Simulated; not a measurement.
# I4Te4Ta4, revPBE: a self-consistent calculation at fixed positions

Program: an electronic-structure code (development build), plane waves with its own PAW datasets. The cell is a known structure type with other elements put in, at an estimated volume. It was generated, and needn't be a real material.

## Input

Lengths are in Å, energies in eV and positions fractional. Keys for the starting density, mixing and convergence are left out.

```yaml
crystal:
  lattice:
    - [7.787654, 0.0, 0.0]
    - [0.0, 7.454972, 0.0]
    - [-3.684208, 0.0, 7.221313]
  atoms:
    - { symbol: I, position: [0.34, 0.3867, 0.6053] }
    - { symbol: I, position: [0.66, 0.8867, 0.8947] }
    - { symbol: I, position: [0.66, 0.6133, 0.3947] }
    - { symbol: I, position: [0.34, 0.1133, 0.1053] }
    - { symbol: Te, position: [0.8127, 0.3585, 0.0662] }
    - { symbol: Te, position: [0.1873, 0.8585, 0.4338] }
    - { symbol: Te, position: [0.1873, 0.6415, 0.9338] }
    - { symbol: Te, position: [0.8127, 0.1415, 0.5662] }
    - { symbol: Ta, position: [0.0378, 0.1956, 0.3896] }
    - { symbol: Ta, position: [0.9622, 0.6956, 0.1104] }
    - { symbol: Ta, position: [0.9622, 0.8044, 0.6104] }
    - { symbol: Ta, position: [0.0378, 0.3044, 0.8896] }
kpoints:
  mp_grid: { grid: [3, 3, 3], shift: [0.0, 0.0, 0.5] }
magnetization:
  spin_polarized: false
scf:
  occupations: { method: cold, width: 0.1972 }
  lower_state_search: "off"
hamiltonian:
  pseudopotentials: { kind: paw }
  xc: revpbe
basis:
  ecutwfc: 420
```

## Result

- Free energy: -97784.6970 eV per cell, -8148.7248 eV per atom (its zero depends on the PAW datasets)
- Energy extrapolated to zero smearing: -97784.6744 eV per cell
- Valence electrons: 184
- k-points at the start of the run: 10
- Spin: not polarised

Electrons near each atom are the smooth valence density's integral over a sphere (radii in Å: I 1.40, Te 1.40, Ta 1.40). The spheres may overlap, only waves up to 11 Å⁻¹ are summed, and the values aren't ionic charges.

| Atom | Electrons |
|---|---|
| I 1 | 15.14 |
| I 2 | 15.14 |
| I 3 | 15.14 |
| I 4 | 15.14 |
| Te 5 | 14.27 |
| Te 6 | 14.27 |
| Te 7 | 14.27 |
| Te 8 | 14.27 |
| Ta 9 | 11.09 |
| Ta 10 | 11.09 |
| Ta 11 | 11.09 |
| Ta 12 | 11.09 |

Long-wave Fourier components of the smooth valence density, as its integral over the cell times exp(-iG·r), in electrons:

| h k l | d, Å | Re | Im |
|---|---|---|---|
| 1 0 0 | 6.937 | 32.8 | 0.00 |
| 0 1 1 | 5.187 | -7.05 | 0.00 |
| 0 1 -1 | 5.187 | -7.05 | 0.00 |
| 1 1 0 | 5.079 | -2.22 | 0.00 |
| 1 -1 0 | 5.079 | 2.22 | 0.00 |
| 1 1 -1 | 5.012 | -3.08 | 0.00 |
| 1 -1 -1 | 5.012 | -3.08 | 0.00 |
| 1 0 -2 | 4.042 | 12.9 | 0.00 |
| 0 2 0 | 3.728 | -27.3 | 0.00 |
| 1 1 1 | 3.625 | -62.9 | 0.00 |
| 1 -1 1 | 3.625 | -62.9 | 0.00 |
| 0 0 2 | 3.611 | 46.7 | 0.00 |
| 1 1 -2 | 3.554 | -20.9 | 0.00 |
| 1 -1 -2 | 3.554 | 20.9 | 0.00 |

This state isn't known to be the ground state.
